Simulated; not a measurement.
# TlBiCd2I2Se4, PBE: a self-consistent calculation at fixed positions

Program: an electronic-structure code (development build), plane waves with its own PAW datasets. The cell is a crystal's, with a point defect. It was generated, and needn't be a real material.

## Input

Lengths are in Å, energies in eV and positions fractional. Keys for the starting density, mixing and convergence are left out.

```yaml
crystal:
  lattice:
    - [0.074886, 4.236824, 0.012119]
    - [7.04124, -1.996409, -0.091824]
    - [0.290249, -0.026669, -10.490456]
  atoms:
    - { symbol: Tl, position: [0.252871, 0.579171, 0.304248] }
    - { symbol: Bi, position: [0.749654, 0.435094, 0.684315] }
    - { symbol: Cd, position: [0.009205, 0.999618, 0.499809] }
    - { symbol: Cd, position: [0.004641, 0.011385, 0.986391] }
    - { symbol: I, position: [0.353701, 0.731557, 0.921755] }
    - { symbol: I, position: [0.62688, 0.267451, 0.079203] }
    - { symbol: Se, position: [0.943133, 0.838925, 0.267769] }
    - { symbol: Se, position: [0.063858, 0.135317, 0.751429] }
    - { symbol: Se, position: [0.319933, 0.716373, 0.561272] }
    - { symbol: Se, position: [0.657766, 0.272846, 0.426985] }
kpoints:
  mp_grid: { grid: [5, 3, 2], shift: [0.5, 0.5, 0.5] }
magnetization:
  spin_polarized: false
scf:
  occupations: { method: fermi_dirac }
  lower_state_search: "off"
hamiltonian:
  pseudopotentials: { kind: paw }
  xc: pbe
total_charge: 1
basis:
  ecutwfc: 420
```

## Result

- Free energy: -77261.3677 eV per cell, -7726.1368 eV per atom (its zero depends on the PAW datasets)
- Energy extrapolated to zero smearing: -77261.2373 eV per cell
- Valence electrons: 165
- k-points at the start of the run: 15
- Spin: not polarised

Electrons near each atom are the smooth valence density's integral over a sphere (radii in Å: Tl 1.40, Bi 1.40, Cd 1.40, I 1.40, Se 1.40). The spheres may overlap, only waves up to 11 Å⁻¹ are summed, and the values aren't ionic charges.

| Atom | Electrons |
|---|---|
| Tl 1 | 11.11 |
| Bi 2 | 12.50 |
| Cd 3 | 18.54 |
| Cd 4 | 18.60 |
| I 5 | 15.01 |
| I 6 | 15.00 |
| Se 7 | 14.82 |
| Se 8 | 14.84 |
| Se 9 | 14.80 |
| Se 10 | 14.73 |

Long-wave Fourier components of the smooth valence density, as its integral over the cell times exp(-iG·r), in electrons:

| h k l | d, Å | Re | Im |
|---|---|---|---|
| 0 0 1 | 10.486 | -11.0 | 1.95 |
| 0 1 0 | 7.070 | 23.7 | 0.22 |
| 0 1 1 | 5.974 | 15.4 | -1.03 |
| 0 1 -1 | 5.757 | 1.62 | -4.48 |
| 0 0 2 | 5.243 | 24.8 | 5.41 |
| 0 1 2 | 4.294 | 14.4 | 5.55 |
| 0 1 -2 | 4.133 | 34.0 | -7.82 |
| 1 0 0 | 4.096 | 26.2 | -2.56 |
| 1 -1 0 | 4.018 | 8.27 | -5.58 |
| 1 0 1 | 3.823 | 5.70 | 1.99 |
| 1 0 -1 | 3.809 | -13.9 | -3.76 |
| 1 -1 -1 | 3.774 | 17.4 | 0.24 |
| 1 -1 1 | 3.731 | -7.69 | 5.86 |
| 0 2 0 | 3.535 | -11.6 | -4.94 |

This state isn't known to be the ground state.
